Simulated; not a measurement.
# N2Th2, PBE: a self-consistent calculation at fixed positions

Program: an electronic-structure code (development build), plane waves with its own PAW datasets. The cell is strained, with displaced atoms. It was generated, and needn't be a real material.

## Input

Lengths are in Å, energies in eV and positions fractional. Keys for the starting density, mixing and convergence are left out.

```yaml
crystal:
  lattice:
    - [-2.743915, 0.024584, 2.720726]
    - [2.60716, 0.074703, 2.58397]
    - [0.050119, 5.220364, 0.099288]
  atoms:
    - { symbol: "N", position: [0.012276, 0.012193, 0.511769] }
    - { symbol: "N", position: [0.493604, 0.526699, 0.004012] }
    - { symbol: Th, position: [0.990924, 0.02602, 0.990465] }
    - { symbol: Th, position: [0.506913, 0.550274, 0.485449] }
kpoints:
  mp_grid: { grid: [5, 5, 4], shift: [0.0, 0.0, 0.0] }
magnetization:
  spin_polarized: false
scf:
  occupations: { method: fermi_dirac, width: 0.0631 }
  lower_state_search: "off"
hamiltonian:
  pseudopotentials: { kind: paw }
  xc: pbe
basis:
  ecutwfc: 420
```

## Result

- Free energy: -27241.1825 eV per cell, -6810.2956 eV per atom (its zero depends on the PAW datasets)
- Energy extrapolated to zero smearing: -27241.1672 eV per cell
- Valence electrons: 34
- k-points at the start of the run: 51
- Spin: not polarised

Electrons near each atom are the smooth valence density's integral over a sphere (radii in Å: N 1.02, Th 1.40). The spheres may overlap, only waves up to 11 Å⁻¹ are summed, and the values aren't ionic charges.

| Atom | Electrons |
|---|---|
| N 1 | 4.77 |
| N 2 | 4.76 |
| Th 3 | 8.59 |
| Th 4 | 8.59 |

Long-wave Fourier components of the smooth valence density, as its integral over the cell times exp(-iG·r), in electrons:

| h k l | d, Å | Re | Im |
|---|---|---|---|
| 0 0 1 | 5.217 | 0.03 | -0.04 |
| 1 0 0 | 3.864 | -0.01 | 0.11 |
| 0 1 0 | 3.668 | 0.24 | 1.18 |
| 1 0 1 | 3.125 | 1.16 | 1.18 |
| 1 0 -1 | 3.085 | 0.98 | -0.78 |
| 0 1 1 | 3.060 | 0.92 | -0.09 |
| 0 1 -1 | 2.945 | 0.20 | -1.80 |
| 1 -1 0 | 2.672 | 11.9 | 2.07 |
| 1 1 0 | 2.648 | 11.7 | -2.18 |
| 0 0 2 | 2.608 | 11.5 | 0.22 |
| 1 1 1 | 2.399 | 0.11 | 0.68 |
| 1 -1 -1 | 2.398 | -0.06 | 0.39 |
| 1 -1 1 | 2.359 | 0.01 | 0.54 |
| 1 1 -1 | 2.326 | 0.15 | 0.45 |

This state isn't known to be the ground state.
